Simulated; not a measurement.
# Hg3Sb2S8K2, a composed functional: a self-consistent calculation at fixed positions

Program: an electronic-structure code (development build), plane waves with its own PAW datasets. The cell is a slab in vacuum. It was generated, and needn't be a real material.

## Input

Lengths are in Å, energies in eV and positions fractional. Keys for the starting density, mixing and convergence are left out.

```yaml
crystal:
  lattice:
    - [6.494737, 0.0, 0.0]
    - [1.04142, 6.593247, 0.0]
    - [0.0, 0.0, 22.321589]
  atoms:
    - { symbol: Hg, position: [0.639499, 0.386838, 0.063196] }
    - { symbol: Hg, position: [0.175088, 0.862578, 0.053966] }
    - { symbol: Hg, position: [0.467896, 0.572509, 0.283638] }
    - { symbol: Sb, position: [0.119503, 0.557514, 0.396706] }
    - { symbol: Sb, position: [0.589879, 0.937926, 0.165013] }
    - { symbol: S, position: [0.24905, 0.263658, 0.047601] }
    - { symbol: S, position: [0.736967, 0.800512, 0.076031] }
    - { symbol: S, position: [0.265781, 0.342281, 0.318657] }
    - { symbol: S, position: [0.746977, 0.82041, 0.245056] }
    - { symbol: S, position: [0.784023, 0.483939, 0.384449] }
    - { symbol: S, position: [0.619733, 0.277278, 0.167252] }
    - { symbol: S, position: [0.190427, 0.877574, 0.390175] }
    - { symbol: S, position: [0.234471, 0.911268, 0.172927] }
    - { symbol: K, position: [0.622125, 0.06262, 0.386521] }
    - { symbol: K, position: [0.057439, 0.412545, 0.179455] }
kpoints:
  mp_grid: { grid: [3, 3, 1], shift: [0.5, 0.5, 0.0] }
magnetization:
  spin_polarized: false
scf:
  occupations: { method: fermi_dirac }
  lower_state_search: "off"
hamiltonian:
  pseudopotentials: { kind: paw }
  xc: { exchange: { b88: 0.77, slater: 0.23 }, correlation: lyp }
basis:
  ecutwfc: 420
```

## Result

- Free energy: -64338.7754 eV per cell, -4289.2517 eV per atom (its zero depends on the PAW datasets)
- Energy extrapolated to zero smearing: -64338.6577 eV per cell
- Valence electrons: 156
- k-points at the start of the run: 5
- Spin: not polarised

Electrons near each atom are the smooth valence density's integral over a sphere (radii in Å: Hg 1.40, Sb 1.40, S 1.32, K 1.40). The spheres may overlap, only waves up to 11 Å⁻¹ are summed, and the values aren't ionic charges.

| Atom | Electrons |
|---|---|
| Hg 1 | 18.45 |
| Hg 2 | 18.40 |
| Hg 3 | 18.53 |
| Sb 4 | 13.32 |
| Sb 5 | 13.56 |
| S 6 | 4.98 |
| S 7 | 5.23 |
| S 8 | 5.40 |
| S 9 | 5.43 |
| S 10 | 5.27 |
| S 11 | 5.40 |
| S 12 | 5.29 |
| S 13 | 5.26 |
| K 14 | 7.80 |
| K 15 | 7.81 |

Long-wave Fourier components of the smooth valence density, as the integral over the cell of the density times exp(-iG·r), in electrons:

| h k l | d, Å | Re | Im |
|---|---|---|---|
| 0 0 1 | 22.322 | 31.0 | -103 |
| 0 0 2 | 11.161 | -1.90 | -16.9 |
| 0 0 3 | 7.441 | 19.1 | -46.4 |
| 0 1 0 | 6.593 | -15.0 | 13.2 |
| 1 0 0 | 6.415 | -21.6 | -6.65 |
| 0 1 1 | 6.323 | 24.7 | 10.4 |
| 0 1 -1 | 6.323 | 3.72 | -15.5 |
| 1 0 1 | 6.166 | -10.8 | 25.6 |
| 1 0 -1 | 6.166 | -7.30 | -16.0 |
| 0 1 2 | 5.677 | 4.48 | -26.2 |
| 0 1 -2 | 5.677 | 11.9 | 15.8 |
| 0 0 4 | 5.580 | -19.9 | -22.1 |
| 1 0 2 | 5.562 | 30.0 | 3.91 |
| 1 0 -2 | 5.562 | 6.44 | -13.7 |

This state isn't known to be the ground state.
